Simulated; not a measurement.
# Zr4Re8, a composed functional: a self-consistent calculation at fixed positions

Program: an electronic-structure code (development build), plane waves with its own PAW datasets. The cell is a slab in vacuum. It was generated, and needn't be a real material.

## Input

Lengths are in Å, energies in eV and positions fractional. Keys for the starting density, mixing and convergence are left out.

```yaml
crystal:
  lattice:
    - [5.254318, 0.0, 0.0]
    - [-0.093337, -8.609413, 0.0]
    - [0.0, 0.0, 20.16025572]
  atoms:
    - { symbol: Zr, position: [0.744765, 0.056082, 0.42162164] }
    - { symbol: Zr, position: [0.743994, 0.547824, 0.57343498] }
    - { symbol: Zr, position: [0.747055, 0.44292, 0.42407082] }
    - { symbol: Zr, position: [0.7422, 0.940497, 0.57691229] }
    - { symbol: Re, position: [0.254563, 0.244523, 0.42314337] }
    - { symbol: Re, position: [0.497607, 0.750472, 0.46112945] }
    - { symbol: Re, position: [0.494067, 0.236037, 0.53928557] }
    - { symbol: Re, position: [0.246663, 0.737247, 0.57837836] }
    - { symbol: Re, position: [0.986153, 0.242439, 0.5379079] }
    - { symbol: Re, position: [0.994429, 0.747695, 0.46254477] }
    - { symbol: Re, position: [0.241435, 0.993959, 0.4989338] }
    - { symbol: Re, position: [0.234118, 0.496699, 0.49918756] }
kpoints:
  mp_grid: { grid: [4, 2, 1], shift: [0.0, 0.0, 0.0] }
magnetization:
  spin_polarized: false
scf:
  occupations: { method: cold, width: 0.0119 }
  lower_state_search: "off"
hamiltonian:
  pseudopotentials: { kind: paw }
  xc: { exchange: slater, correlation: pbe }
efield:
  axis: 3
  dipole_correction: true
  amplitude: -0.114
basis:
  ecutwfc: 420
```

## Result

- Free energy: -100276.6838 eV per cell, -8356.3903 eV per atom (its zero depends on the PAW datasets)
- Energy extrapolated to zero smearing: -100276.6837 eV per cell
- Valence electrons: 168
- k-points at the start of the run: 6
- Spin: not polarised

Electrons near each atom are the smooth valence density's integral over a sphere (radii in Å: Zr 1.40, Re 1.40). The spheres may overlap, only waves up to 11 Å⁻¹ are summed, and the values aren't ionic charges.

| Atom | Electrons |
|---|---|
| Zr 1 | 9.86 |
| Zr 2 | 9.89 |
| Zr 3 | 9.87 |
| Zr 4 | 9.87 |
| Re 5 | 13.57 |
| Re 6 | 13.68 |
| Re 7 | 13.69 |
| Re 8 | 13.54 |
| Re 9 | 13.69 |
| Re 10 | 13.73 |
| Re 11 | 13.82 |
| Re 12 | 13.77 |

Long-wave Fourier components of the smooth valence density, as its integral over the cell times exp(-iG·r), in electrons:

| h k l | d, Å | Re | Im |
|---|---|---|---|
| 0 0 1 | 20.160 | -155 | -0.18 |
| 0 0 2 | 10.080 | 120 | 0.33 |
| 0 1 0 | 8.609 | 0.81 | -0.10 |
| 0 1 1 | 7.918 | -6.92 | -0.28 |
| 0 1 -1 | 7.918 | 5.52 | 0.42 |
| 0 0 3 | 6.720 | -74.5 | -0.39 |
| 0 1 2 | 6.547 | 8.79 | 0.56 |
| 0 1 -2 | 6.547 | -7.97 | -0.50 |
| 0 1 3 | 5.297 | -4.53 | -0.64 |
| 0 1 -3 | 5.297 | 4.33 | 0.26 |
| 1 0 0 | 5.254 | 0.48 | -11.2 |
| 1 0 1 | 5.084 | -0.61 | 12.4 |
| 1 0 -1 | 5.084 | -0.72 | 12.1 |
| 0 0 4 | 5.040 | 30.6 | 0.34 |

This state isn't known to be the ground state.
